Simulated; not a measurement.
# PbO3ZrSnLi2Au, PBE: a self-consistent calculation at fixed positions

Program: an electronic-structure code (development build), plane waves with its own PAW datasets. The cell is a stack of two films. It was generated, and needn't be a real material.

## Input

Lengths are in Å, energies in eV and positions fractional. Keys for the starting density, mixing and convergence are left out.

```yaml
crystal:
  lattice:
    - [5.295846, -0.036092, -0.015183]
    - [0.030003, -4.378529, -0.019947]
    - [-0.020013, 0.031628, 7.046417]
  atoms:
    - { symbol: Pb, position: [0.931973, 0.930384, 0.368709] }
    - { symbol: O, position: [0.700839, 0.459487, 0.087992] }
    - { symbol: O, position: [0.263681, 0.389687, 0.090256] }
    - { symbol: O, position: [0.406263, 0.948085, 0.361541] }
    - { symbol: Zr, position: [0.469559, 0.429499, 0.333216] }
    - { symbol: Sn, position: [0.602929, 0.021664, 0.682236] }
    - { symbol: Li, position: [0.126257, 0.526093, 0.637517] }
    - { symbol: Li, position: [0.118862, 0.070103, 0.848911] }
    - { symbol: Au, position: [0.630187, 0.525889, 0.873961] }
kpoints:
  mp_grid: { grid: [4, 4, 3], shift: [0.0, 0.5, 0.0] }
magnetization:
  spin_polarized: false
scf:
  occupations: { method: cold, width: 0.0374 }
  lower_state_search: "off"
hamiltonian:
  pseudopotentials: { kind: paw }
  xc: pbe
basis:
  ecutwfc: 420
```

## Result

- Free energy: -37371.2494 eV per cell, -4152.3610 eV per atom (its zero depends on the PAW datasets)
- Energy extrapolated to zero smearing: -37371.2491 eV per cell
- Valence electrons: 83
- k-points at the start of the run: 24
- Spin: not polarised

Electrons near each atom are the smooth valence density's integral over a sphere (radii in Å: Pb 1.40, O 0.95, Zr 1.40, Sn 1.40, Li 1.40, Au 1.40). The spheres may overlap, only waves up to 11 Å⁻¹ are summed, and the values aren't ionic charges.

| Atom | Electrons |
|---|---|
| Pb 1 | 12.00 |
| O 2 | 6.12 |
| O 3 | 5.55 |
| O 4 | 5.61 |
| Zr 5 | 10.16 |
| Sn 6 | 12.44 |
| Li 7 | 2.60 |
| Li 8 | 2.51 |
| Au 9 | 19.05 |

Long-wave Fourier components of the smooth valence density, as its integral over the cell times exp(-iG·r), in electrons:

| h k l | d, Å | Re | Im |
|---|---|---|---|
| 0 0 1 | 7.046 | -0.54 | -0.67 |
| 1 0 0 | 5.295 | -22.2 | 14.7 |
| 0 1 0 | 4.378 | -7.00 | -1.94 |
| 1 0 -1 | 4.245 | 6.90 | 12.3 |
| 1 0 1 | 4.222 | -16.5 | -3.15 |
| 0 1 -1 | 3.734 | -22.7 | -4.20 |
| 0 1 1 | 3.704 | -24.7 | -4.80 |
| 0 0 2 | 3.523 | -8.11 | 16.4 |
| 1 1 0 | 3.397 | 7.91 | 1.91 |
| 1 -1 0 | 3.352 | 16.1 | -7.15 |
| 1 1 -1 | 3.073 | -2.76 | -8.39 |
| 1 1 1 | 3.047 | 10.4 | -21.1 |
| 1 -1 1 | 3.031 | 7.42 | -15.6 |
| 1 -1 -1 | 3.023 | 10.8 | 1.30 |

This state isn't known to be the ground state.
